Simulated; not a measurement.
# Tl2W, a composed functional: a self-consistent calculation at fixed positions

Program: an electronic-structure code (development build), plane waves with its own PAW datasets. The cell is a known structure type with other elements put in, at an estimated volume. It was generated, and needn't be a real material.

## Input

Lengths are in Å, energies in eV and positions fractional. Keys for the starting density, mixing and convergence are left out.

```yaml
crystal:
  lattice:
    - [0.0, 3.76953018, 0.0]
    - [3.76953018, 0.0, 0.0]
    - [1.88476559, 1.88476559, -4.59192312]
  atoms:
    - { symbol: Tl, position: [0.3347, 0.3347, 0.3306] }
    - { symbol: Tl, position: [0.6653, 0.6653, 0.6694] }
    - { symbol: W, position: [0.0, 0.0, 0.0], spin: 1.0 }
kpoints:
  mp_grid: { grid: [5, 5, 4], shift: [0, 0, 0] }
magnetization:
  spin_polarized: true
scf:
  occupations: { method: cold, width: 0.0201 }
hamiltonian:
  pseudopotentials: { kind: paw }
  xc:
    exchange: pbe
    correlation: pbe
    exx: { coeff: 0.261, omega: 0.152 }
basis:
  ecutwfc: 420
```

## Result

- Free energy: -33277.2944 eV per cell, -11092.4315 eV per atom (its zero depends on the PAW datasets)
- Energy extrapolated to zero smearing: -33277.2944 eV per cell
- Valence electrons: 40
- k-points at the start of the run: 33
- Spin: collinear
- Total spin moment of the cell: about 1.9 μB

Electrons near each atom are the smooth valence density's integral over a sphere (radii in Å: Tl 1.40, W 1.40). The spheres may overlap, only waves up to 11 Å⁻¹ are summed, and the values aren't ionic charges. The spin moments are the program's own, from other spheres that don't overlap.

| Atom | Electrons | Spin moment, μB |
|---|---|---|
| Tl 1 | 11.42 | 0.01 |
| Tl 2 | 11.42 | 0.01 |
| W 3 | 12.05 | 1.55 |

Long-wave Fourier components of the smooth valence density, as its integral over the cell times exp(-iG·r), in electrons:

| h k l | d, Å | Re | Im |
|---|---|---|---|
| 0 0 1 | 4.592 | 0.96 | 0.00 |
| 0 1 0 | 3.487 | 0.38 | 0.00 |
| 0 1 1 | 3.487 | 0.38 | 0.00 |
| 1 0 0 | 3.487 | 0.38 | 0.00 |
| 1 0 1 | 3.487 | 0.38 | 0.00 |
| 1 1 1 | 2.666 | 18.3 | 0.00 |
| 1 -1 0 | 2.666 | 18.2 | 0.00 |
| 0 1 2 | 2.376 | 15.4 | 0.00 |
| 0 1 -1 | 2.376 | 15.4 | 0.00 |
| 1 0 2 | 2.376 | 15.4 | 0.00 |
| 1 0 -1 | 2.376 | 15.4 | 0.00 |
| 1 1 0 | 2.305 | 0.26 | 0.00 |
| 1 1 2 | 2.305 | 0.26 | 0.00 |
| 1 -1 1 | 2.305 | 0.25 | 0.00 |

This state isn't known to be the ground state.
